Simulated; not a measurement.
# Cl2B6Ca4, r2SCAN: a self-consistent calculation at fixed positions

Program: an electronic-structure code (development build), plane waves with its own PAW datasets. The cell is a known structure type with other elements put in, at an estimated volume, with no exact symmetry. It was generated, and needn't be a real material.

## Input

Lengths are in Å, energies in eV and positions fractional. Keys for the starting density, mixing and convergence are left out.

```yaml
crystal:
  lattice:
    - [3.76533232, -0.02108978, 0.00571787]
    - [-1.90092993, 3.26397361, -0.0101534]
    - [0.02261624, -0.03331763, 14.84243147]
  atoms:
    - { symbol: Cl, position: [0.006416, 0.027475, 0.503146] }
    - { symbol: Cl, position: [0.019366, 0.011868, 0.996994] }
    - { symbol: B, position: [0.64971, 0.816075, 0.251478] }
    - { symbol: B, position: [0.826874, 0.678307, 0.75015] }
    - { symbol: B, position: [0.167105, 0.849885, 0.249781] }
    - { symbol: B, position: [0.300908, 0.163478, 0.752828] }
    - { symbol: B, position: [0.170256, 0.340691, 0.246687] }
    - { symbol: B, position: [0.854383, 0.14896, 0.751384] }
    - { symbol: Ca, position: [0.654057, 0.341723, 0.371687] }
    - { symbol: Ca, position: [0.301622, 0.635718, 0.873324] }
    - { symbol: Ca, position: [0.68652, 0.342837, 0.132075] }
    - { symbol: Ca, position: [0.339315, 0.680343, 0.629511] }
kpoints:
  mp_grid: { grid: [6, 6, 2], shift: [0.5, 0.0, 0.0] }
magnetization:
  spin_polarized: false
scf:
  occupations: { method: gaussian, width: 0.1044 }
  lower_state_search: "off"
hamiltonian:
  pseudopotentials: { kind: paw }
  xc: r2scan
basis:
  ecutwfc: 500
```

## Result

- Free energy: -10400.0010 eV per cell, -866.6667 eV per atom (its zero depends on the PAW datasets)
- Energy extrapolated to zero smearing: -10399.9934 eV per cell
- Valence electrons: 72
- k-points at the start of the run: 36
- Spin: not polarised

Electrons near each atom are the smooth valence density's integral over a sphere (radii in Å: Cl 1.28, B 1.15, Ca 1.40). The spheres may overlap, only waves up to 11 Å⁻¹ are summed, and the values aren't ionic charges.

| Atom | Electrons |
|---|---|
| Cl 1 | 6.30 |
| Cl 2 | 6.30 |
| B 3 | 3.03 |
| B 4 | 3.04 |
| B 5 | 3.01 |
| B 6 | 3.10 |
| B 7 | 3.03 |
| B 8 | 3.12 |
| Ca 9 | 8.67 |
| Ca 10 | 8.69 |
| Ca 11 | 8.72 |
| Ca 12 | 8.67 |

Long-wave Fourier components of the smooth valence density, as its integral over the cell times exp(-iG·r), in electrons:

| h k l | d, Å | Re | Im |
|---|---|---|---|
| 0 0 1 | 14.842 | 0.08 | 0.09 |
| 0 0 2 | 7.421 | -5.73 | 0.10 |
| 0 0 3 | 4.947 | -0.35 | 1.12 |
| 0 0 4 | 3.711 | -6.46 | 0.98 |
| 1 -1 0 | 3.275 | -1.62 | 0.40 |
| 0 1 0 | 3.253 | -3.58 | -0.90 |
| 1 0 0 | 3.243 | -1.28 | -1.27 |
| 1 -1 1 | 3.201 | -13.4 | 0.32 |
| 1 -1 -1 | 3.195 | 12.4 | -0.44 |
| 0 1 -1 | 3.181 | 11.0 | -0.81 |
| 0 1 1 | 3.175 | -12.8 | 0.43 |
| 1 0 1 | 3.169 | 14.4 | 0.67 |
| 1 0 -1 | 3.168 | -11.1 | -1.80 |
| 1 -1 2 | 3.001 | 5.93 | 1.41 |

This state isn't known to be the ground state.
